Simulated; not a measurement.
# K2Cu2F6, RPBE: a self-consistent calculation at fixed positions

Program: an electronic-structure code (development build), plane waves with its own PAW datasets. The cell matches entry 9006349 of the Crystallography Open Database, at 1.001 times its volume per atom.

## Input

Lengths are in Å, energies in eV and positions fractional. Keys for the starting density, mixing and convergence are left out.

```yaml
crystal:
  lattice:
    - [-2.931084, 2.931084, 3.927584]
    - [2.931084, -2.931084, 3.927584]
    - [2.931084, 2.931084, -3.927584]
  atoms:
    - { symbol: K, position: [0.25, 0.25, 0.0] }
    - { symbol: K, position: [0.75, 0.75, 0.0] }
    - { symbol: Cu, position: [0.5, 0.0, 0.5] }
    - { symbol: Cu, position: [0.0, 0.5, 0.5] }
    - { symbol: F, position: [0.75, 0.25, 0.5] }
    - { symbol: F, position: [0.25, 0.75, 0.5] }
    - { symbol: F, position: [0.723, 0.223, 0.946] }
    - { symbol: F, position: [0.223, 0.277, 0.5] }
    - { symbol: F, position: [0.277, 0.777, 0.054] }
    - { symbol: F, position: [0.777, 0.723, 0.5] }
kpoints:
  mp_grid: { grid: [4, 4, 4], shift: [0.5, 0.5, 0.5] }
magnetization:
  spin_polarized: false
scf:
  occupations: { method: fermi_dirac }
  lower_state_search: "off"
hamiltonian:
  pseudopotentials: { kind: paw }
  xc: rpbe
basis:
  ecutwfc: 420
```

## Result

- Free energy: -21211.2611 eV per cell, -2121.1261 eV per atom (its zero depends on the PAW datasets)
- Energy extrapolated to zero smearing: -21211.2191 eV per cell
- Valence electrons: 98
- k-points at the start of the run: 11
- Spin: not polarised

Electrons near each atom are the smooth valence density's integral over a sphere (radii in Å: K 1.40, Cu 1.40, F 0.96). The spheres may overlap, only waves up to 11 Å⁻¹ are summed, and the values aren't ionic charges.

| Atom | Electrons |
|---|---|
| K 1 | 7.84 |
| K 2 | 7.84 |
| Cu 3 | 19.07 |
| Cu 4 | 19.07 |
| F 5 | 6.73 |
| F 6 | 6.73 |
| F 7 | 6.72 |
| F 8 | 6.72 |
| F 9 | 6.72 |
| F 10 | 6.72 |

Long-wave Fourier components of the smooth valence density, as its integral over the cell times exp(-iG·r), in electrons:

| h k l | d, Å | Re | Im |
|---|---|---|---|
| 0 0 1 | 4.145 | -32.6 | 0.00 |
| 1 -1 0 | 4.145 | -32.6 | 0.00 |
| 1 1 -1 | 3.928 | 31.7 | 0.00 |
| 1 -1 1 | 2.931 | 28.7 | 0.00 |
| 1 -1 -1 | 2.931 | 28.7 | 0.00 |
| 0 2 -1 | 2.851 | -27.8 | 0.00 |
| 1 1 0 | 2.851 | -27.8 | 0.00 |
| 1 1 -2 | 2.851 | -27.8 | 0.00 |
| 2 0 -1 | 2.851 | -27.8 | 0.00 |
| 0 1 1 | 2.487 | 6.37 | 0.00 |
| 0 1 -2 | 2.487 | -6.37 | 0.00 |
| 1 0 1 | 2.487 | -6.37 | 0.00 |
| 1 0 -2 | 2.487 | 6.37 | 0.00 |
| 1 -2 0 | 2.487 | -6.37 | 0.00 |

This state isn't known to be the ground state.
